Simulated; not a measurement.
# LuB2Co2Ni, PBE: a self-consistent calculation at fixed positions

Program: an electronic-structure code (development build), plane waves with its own PAW datasets. The cell is a crystal's, with a point defect. It was generated, and needn't be a real material.

## Input

Lengths are in Å, energies in eV and positions fractional. Keys for the starting density, mixing and convergence are left out.

```yaml
crystal:
  lattice:
    - [4.836348, -0.027078, 0.020265]
    - [-2.441625, 4.162762, -0.017067]
    - [0.012403, -0.004901, 2.904355]
  atoms:
    - { symbol: Lu, position: [0.981556, 0.98452, 0.023894] }
    - { symbol: B, position: [0.276787, 0.679959, 0.99642] }
    - { symbol: B, position: [0.627475, 0.305113, 0.932711] }
    - { symbol: Co, position: [0.531714, 0.017867, 0.476625] }
    - { symbol: Co, position: [0.488166, 0.50702, 0.473252] }
    - { symbol: Ni, position: [0.003471, 0.456756, 0.478563] }
kpoints:
  mp_grid: { grid: [4, 4, 6], shift: [0.5, 0.5, 0.0] }
magnetization:
  spin_polarized: false
scf:
  occupations: { method: fermi_dirac }
  lower_state_search: "off"
hamiltonian:
  pseudopotentials: { kind: paw }
  xc: pbe
basis:
  ecutwfc: 420
```

## Result

- Free energy: -31137.4035 eV per cell, -5189.5673 eV per atom (its zero depends on the PAW datasets)
- Energy extrapolated to zero smearing: -31137.3570 eV per cell
- Valence electrons: 83
- k-points at the start of the run: 48
- Spin: not polarised

Electrons near each atom are the smooth valence density's integral over a sphere (radii in Å: Lu 1.40, B 1.15, Co 1.39, Ni 1.38). The spheres may overlap, only waves up to 11 Å⁻¹ are summed, and the values aren't ionic charges.

| Atom | Electrons |
|---|---|
| Lu 1 | 23.36 |
| B 2 | 3.35 |
| B 3 | 3.43 |
| Co 4 | 18.03 |
| Co 5 | 17.59 |
| Ni 6 | 18.93 |

Long-wave Fourier components of the smooth valence density, as its integral over the cell times exp(-iG·r), in electrons:

| h k l | d, Å | Re | Im |
|---|---|---|---|
| 1 -1 0 | 4.199 | 2.87 | 7.16 |
| 1 0 0 | 4.158 | 5.15 | 3.24 |
| 0 1 0 | 4.149 | 3.61 | -3.26 |
| 0 0 1 | 2.904 | -18.6 | -7.64 |
| 2 -1 0 | 2.418 | 4.44 | 1.49 |
| 1 -2 0 | 2.413 | 4.54 | -9.32 |
| 1 -1 1 | 2.399 | 26.2 | -6.72 |
| 1 1 0 | 2.389 | 4.90 | 4.56 |
| 1 0 1 | 2.387 | 23.5 | -0.39 |
| 0 1 -1 | 2.383 | 25.2 | 5.93 |
| 1 -1 -1 | 2.379 | 23.6 | -4.53 |
| 0 1 1 | 2.376 | 25.2 | 4.84 |
| 1 0 -1 | 2.375 | 23.2 | 0.94 |
| 2 -2 0 | 2.099 | 41.4 | -4.95 |

This state isn't known to be the ground state.
